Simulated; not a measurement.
# Pb2CoTeO6SnLiMgPd, PBE: a self-consistent calculation at fixed positions

Program: an electronic-structure code (development build), plane waves with its own PAW datasets. The cell is a stack of two films. It was generated, and needn't be a real material.

## Input

Lengths are in Å, energies in eV and positions fractional. Keys for the starting density, mixing and convergence are left out.

```yaml
crystal:
  lattice:
    - [5.052772, -0.0058, -0.061252]
    - [0.006027, -5.731793, 0.132163]
    - [-0.089865, -0.163706, 7.176134]
  atoms:
    - { symbol: Pb, position: [0.315908, 0.150864, 0.413988] }
    - { symbol: Pb, position: [0.824852, 0.656955, 0.40185] }
    - { symbol: Co, position: [0.815626, 0.1556, 0.124832] }
    - { symbol: Te, position: [0.317628, 0.649175, 0.141003] }
    - { symbol: O, position: [0.826888, 0.140518, 0.426249] }
    - { symbol: O, position: [0.554124, 0.421043, 0.138436] }
    - { symbol: O, position: [0.309793, 0.651899, 0.401061] }
    - { symbol: O, position: [0.072725, 0.893228, 0.139801] }
    - { symbol: O, position: [0.08182, 0.421317, 0.127906] }
    - { symbol: O, position: [0.565201, 0.894034, 0.139799] }
    - { symbol: Sn, position: [0.317734, 0.687628, 0.792576] }
    - { symbol: Li, position: [0.79942, 0.429797, 0.778674] }
    - { symbol: Mg, position: [0.29567, 0.187973, 0.774624] }
    - { symbol: Pd, position: [0.80019, 0.928542, 0.782132] }
kpoints:
  mp_grid: { grid: [4, 3, 3], shift: [0.5, 0.5, 0.5] }
magnetization:
  spin_polarized: false
scf:
  occupations: { method: fermi_dirac }
  lower_state_search: "off"
hamiltonian:
  pseudopotentials: { kind: paw }
  xc: pbe
basis:
  ecutwfc: 420
```

## Result

- Free energy: -54438.1348 eV per cell, -3888.4382 eV per atom (its zero depends on the PAW datasets)
- Energy extrapolated to zero smearing: -54438.0258 eV per cell
- Valence electrons: 142
- k-points at the start of the run: 18
- Spin: not polarised

Electrons near each atom are the smooth valence density's integral over a sphere (radii in Å: Pb 1.40, Co 1.39, Te 1.40, O 0.95, Sn 1.40, Li 1.40, Mg 1.40, Pd 1.40). The spheres may overlap, only waves up to 11 Å⁻¹ are summed, and the values aren't ionic charges.

| Atom | Electrons |
|---|---|
| Pb 1 | 11.86 |
| Pb 2 | 11.87 |
| Co 3 | 16.76 |
| Te 4 | 16.26 |
| O 5 | 5.47 |
| O 6 | 5.84 |
| O 7 | 5.75 |
| O 8 | 5.76 |
| O 9 | 5.84 |
| O 10 | 5.75 |
| Sn 11 | 12.44 |
| Li 12 | 2.64 |
| Mg 13 | 8.97 |
| Pd 14 | 17.12 |

Long-wave Fourier components of the smooth valence density, as its integral over the cell times exp(-iG·r), in electrons:

| h k l | d, Å | Re | Im |
|---|---|---|---|
| 0 0 1 | 7.169 | 13.5 | -18.9 |
| 0 1 0 | 5.727 | 11.3 | 8.65 |
| 1 0 0 | 5.052 | -0.17 | -0.86 |
| 0 1 1 | 4.578 | -4.82 | 12.3 |
| 0 1 -1 | 4.378 | 6.63 | -9.50 |
| 1 0 -1 | 4.178 | -1.79 | 3.19 |
| 1 0 1 | 4.082 | 1.09 | -0.10 |
| 1 1 0 | 3.794 | 16.5 | 15.0 |
| 1 -1 0 | 3.783 | -0.47 | 25.2 |
| 0 0 2 | 3.584 | -22.6 | -5.83 |
| 1 -1 -1 | 3.415 | -12.3 | 8.16 |
| 1 1 1 | 3.370 | 15.9 | -7.06 |
| 1 1 -1 | 3.337 | 27.6 | 18.7 |
| 1 -1 1 | 3.280 | -8.15 | 34.0 |

This state isn't known to be the ground state.
